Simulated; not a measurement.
# S4Cs2Cu2, PBE: a self-consistent calculation at fixed positions

Program: an electronic-structure code (development build), plane waves with its own PAW datasets. The cell is a known structure type with other elements put in, then strained and with its atoms displaced. It was generated, and needn't be a real material.

## Input

Lengths are in Å, energies in eV and positions fractional. Keys for the starting density, mixing and convergence are left out.

```yaml
crystal:
  lattice:
    - [0.004958, -0.048861, 5.374438]
    - [7.302814, -0.117548, 0.006522]
    - [3.550669, 6.086812, -2.737686]
  atoms:
    - { symbol: S, position: [0.982942, 0.240351, 0.997175] }
    - { symbol: S, position: [0.991315, 0.767157, 0.99417] }
    - { symbol: Cs, position: [0.351662, 0.667807, 0.677986] }
    - { symbol: Cs, position: [0.66119, 0.330906, 0.359425] }
    - { symbol: Cu, position: [0.238739, 0.007792, 0.00644] }
    - { symbol: Cu, position: [0.772435, 0.000258, 0.987493] }
    - { symbol: S, position: [0.650479, 0.840751, 0.319178] }
    - { symbol: S, position: [0.321297, 0.131596, 0.686148] }
kpoints:
  mp_grid: { grid: [4, 3, 3], shift: [0.0, 0.0, 0.0] }
magnetization:
  spin_polarized: false
scf:
  occupations: { method: fermi_dirac }
  lower_state_search: "off"
hamiltonian:
  pseudopotentials: { kind: paw }
  xc: pbe
basis:
  ecutwfc: 420
```

## Result

- Free energy: -28203.0155 eV per cell, -3525.3769 eV per atom (its zero depends on the PAW datasets)
- Energy extrapolated to zero smearing: -28202.8550 eV per cell
- Valence electrons: 80
- k-points at the start of the run: 19
- Spin: not polarised

Electrons near each atom are the smooth valence density's integral over a sphere (radii in Å: S 1.32, Cs 1.40, Cu 1.40). The spheres may overlap, only waves up to 11 Å⁻¹ are summed, and the values aren't ionic charges.

| Atom | Electrons |
|---|---|
| S 1 | 5.39 |
| S 2 | 5.40 |
| Cs 3 | 6.69 |
| Cs 4 | 6.67 |
| Cu 5 | 18.89 |
| Cu 6 | 19.04 |
| S 7 | 5.16 |
| S 8 | 5.20 |

Long-wave Fourier components of the smooth valence density, as its integral over the cell times exp(-iG·r), in electrons:

| h k l | d, Å | Re | Im |
|---|---|---|---|
| 0 1 0 | 6.360 | 35.8 | -0.40 |
| 0 1 1 | 6.182 | 34.4 | 0.82 |
| 0 0 1 | 6.118 | 33.8 | 1.85 |
| 1 0 -1 | 4.953 | 4.88 | -0.73 |
| 1 0 0 | 4.888 | 1.53 | 0.45 |
| 1 1 0 | 4.330 | 5.64 | -1.91 |
| 1 -1 -1 | 4.325 | 8.38 | 0.45 |
| 0 2 1 | 3.650 | 39.0 | -0.69 |
| 0 1 -1 | 3.610 | 33.2 | -1.11 |
| 1 1 -1 | 3.592 | 2.26 | -0.35 |
| 1 -1 0 | 3.539 | 3.37 | 0.18 |
| 1 -1 -2 | 3.524 | 5.96 | -1.17 |
| 0 1 2 | 3.513 | 32.0 | -1.76 |
| 1 1 1 | 3.480 | 1.14 | 1.10 |

This state isn't known to be the ground state.
